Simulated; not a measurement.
# Zn2I4Si2S2Zr2, r2SCAN: a self-consistent calculation at fixed positions

Program: an electronic-structure code (development build), plane waves with its own PAW datasets. The cell is a stack of two films. It was generated, and needn't be a real material.

## Input

Lengths are in Å, energies in eV and positions fractional. Keys for the starting density, mixing and convergence are left out.

```yaml
crystal:
  lattice:
    - [4.647099, -0.108252, 0.043865]
    - [-2.507141, 8.074947, -0.075878]
    - [0.095326, -0.069124, 10.180819]
  atoms:
    - { symbol: Zn, position: [0.071574, 0.149245, 0.151078] }
    - { symbol: Zn, position: [0.619856, 0.223419, 0.46084] }
    - { symbol: I, position: [0.72232, 0.42304, 0.245011] }
    - { symbol: I, position: [0.245909, 0.498246, 0.526804] }
    - { symbol: I, position: [0.434933, 0.884726, 0.077426] }
    - { symbol: I, position: [0.997451, 0.959985, 0.381813] }
    - { symbol: Si, position: [0.685932, 0.626943, 0.80863] }
    - { symbol: Si, position: [0.181717, 0.629159, 0.794064] }
    - { symbol: S, position: [0.620927, 0.016557, 0.819419] }
    - { symbol: S, position: [0.232925, 0.235083, 0.754995] }
    - { symbol: Zr, position: [0.821757, 0.339932, 0.742464] }
    - { symbol: Zr, position: [0.080381, 0.918002, 0.879346] }
kpoints:
  mp_grid: { grid: [4, 3, 2], shift: [0.0, 0.5, 0.5] }
magnetization:
  spin_polarized: false
scf:
  occupations: { method: fermi_dirac }
  lower_state_search: "off"
hamiltonian:
  pseudopotentials: { kind: paw }
  xc: r2scan
total_charge: -1
basis:
  ecutwfc: 500
```

## Result

- Free energy: -48239.7754 eV per cell, -4019.9813 eV per atom (its zero depends on the PAW datasets)
- Energy extrapolated to zero smearing: -48239.6612 eV per cell
- Valence electrons: 137
- k-points at the start of the run: 12
- Spin: not polarised

Electrons near each atom are the smooth valence density's integral over a sphere (radii in Å: Zn 1.40, I 1.40, Si 1.40, S 1.32, Zr 1.40). The spheres may overlap, only waves up to 11 Å⁻¹ are summed, and the values aren't ionic charges.

| Atom | Electrons |
|---|---|
| Zn 1 | 10.87 |
| Zn 2 | 10.91 |
| I 3 | 15.09 |
| I 4 | 15.13 |
| I 5 | 15.19 |
| I 6 | 15.09 |
| Si 7 | 3.46 |
| Si 8 | 3.51 |
| S 9 | 5.50 |
| S 10 | 5.50 |
| Zr 11 | 10.17 |
| Zr 12 | 10.10 |

Long-wave Fourier components of the smooth valence density, as its integral over the cell times exp(-iG·r), in electrons:

| h k l | d, Å | Re | Im |
|---|---|---|---|
| 0 0 1 | 10.179 | -5.18 | -7.80 |
| 0 1 0 | 8.014 | 10.6 | -18.1 |
| 0 1 -1 | 6.336 | 25.8 | 24.4 |
| 0 1 1 | 6.258 | 19.5 | 7.85 |
| 0 0 2 | 5.089 | -6.09 | 7.00 |
| 1 -1 0 | 4.515 | -6.18 | -5.38 |
| 1 0 0 | 4.406 | 9.25 | -0.48 |
| 0 1 -2 | 4.322 | 15.2 | 0.28 |
| 0 1 2 | 4.271 | 3.86 | 27.2 |
| 1 -1 1 | 4.161 | -13.5 | -10.8 |
| 1 -1 -1 | 4.095 | 3.88 | 5.13 |
| 1 0 1 | 4.064 | 3.10 | -2.77 |
| 1 0 -1 | 4.023 | -11.6 | -2.43 |
| 0 2 0 | 4.007 | 20.5 | 24.6 |

This state isn't known to be the ground state.
